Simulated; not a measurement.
# P6Sn2, ωPBEh: a self-consistent calculation at fixed positions

Program: an electronic-structure code (development build), plane waves with its own PAW datasets. The cell is strained, with displaced atoms. It was generated, and needn't be a real material.

## Input

Lengths are in Å, energies in eV and positions fractional. Keys for the starting density, mixing and convergence are left out.

```yaml
crystal:
  lattice:
    - [3.755383, 2.19172, 3.685394]
    - [-3.694749, 2.101125, 3.676625]
    - [-0.04814, -4.284668, 3.676039]
  atoms:
    - { symbol: P, position: [0.767557, 0.215796, 0.733146] }
    - { symbol: P, position: [0.785436, 0.819455, 0.248072] }
    - { symbol: P, position: [0.247853, 0.758281, 0.820327] }
    - { symbol: P, position: [0.20982, 0.740896, 0.186565] }
    - { symbol: P, position: [0.730305, 0.232709, 0.175313] }
    - { symbol: P, position: [0.199131, 0.207188, 0.78529] }
    - { symbol: Sn, position: [0.220939, 0.26027, 0.294193] }
    - { symbol: Sn, position: [0.705642, 0.721723, 0.782596] }
kpoints:
  mp_grid: { grid: [2, 2, 2], shift: [0, 0, 0] }
magnetization:
  spin_polarized: false
scf:
  occupations: { method: fermi_dirac }
hamiltonian:
  pseudopotentials: { kind: paw }
  xc: wpbeh
basis:
  ecutwfc: 420
```

## Result

The hybrid ran on the mesh above. Its free energy and density were then corrected to a 3×3×3 mesh, by adding the change that a PBE run showed between the two meshes.

- Free energy: -16589.0905 eV per cell, -2073.6363 eV per atom (its zero depends on the PAW datasets)
- Valence electrons: 58
- k-points at the start of the run: 8
- Spin: not polarised

Electrons near each atom are the smooth valence density's integral over a sphere (radii in Å: P 1.39, Sn 1.40). The spheres may overlap, only waves up to 11 Å⁻¹ are summed, and the values aren't ionic charges.

| Atom | Electrons |
|---|---|
| P 1 | 4.26 |
| P 2 | 4.42 |
| P 3 | 4.69 |
| P 4 | 4.72 |
| P 5 | 4.38 |
| P 6 | 4.26 |
| Sn 7 | 12.09 |
| Sn 8 | 12.12 |

Long-wave Fourier components of the smooth valence density, as its integral over the cell times exp(-iG·r), in electrons:

| h k l | d, Å | Re | Im |
|---|---|---|---|
| 1 0 0 | 5.617 | 1.81 | -0.06 |
| 0 0 1 | 5.552 | 4.26 | 0.37 |
| 0 1 0 | 5.520 | 0.89 | -0.26 |
| 0 1 1 | 4.205 | -13.8 | 4.63 |
| 1 1 0 | 4.191 | -12.5 | -3.76 |
| 1 0 1 | 4.176 | -14.7 | -1.43 |
| 1 0 -1 | 3.755 | 12.7 | 6.74 |
| 1 -1 0 | 3.724 | 13.7 | 4.05 |
| 1 1 1 | 3.679 | 10.1 | 0.72 |
| 0 1 -1 | 3.677 | 13.4 | 6.06 |
| 1 -1 -1 | 3.122 | -2.98 | -0.86 |
| 1 1 -1 | 3.088 | -3.06 | -1.16 |
| 1 -1 1 | 3.065 | -1.68 | -0.34 |
| 2 0 0 | 2.808 | -21.9 | -7.78 |

This state isn't known to be the ground state.
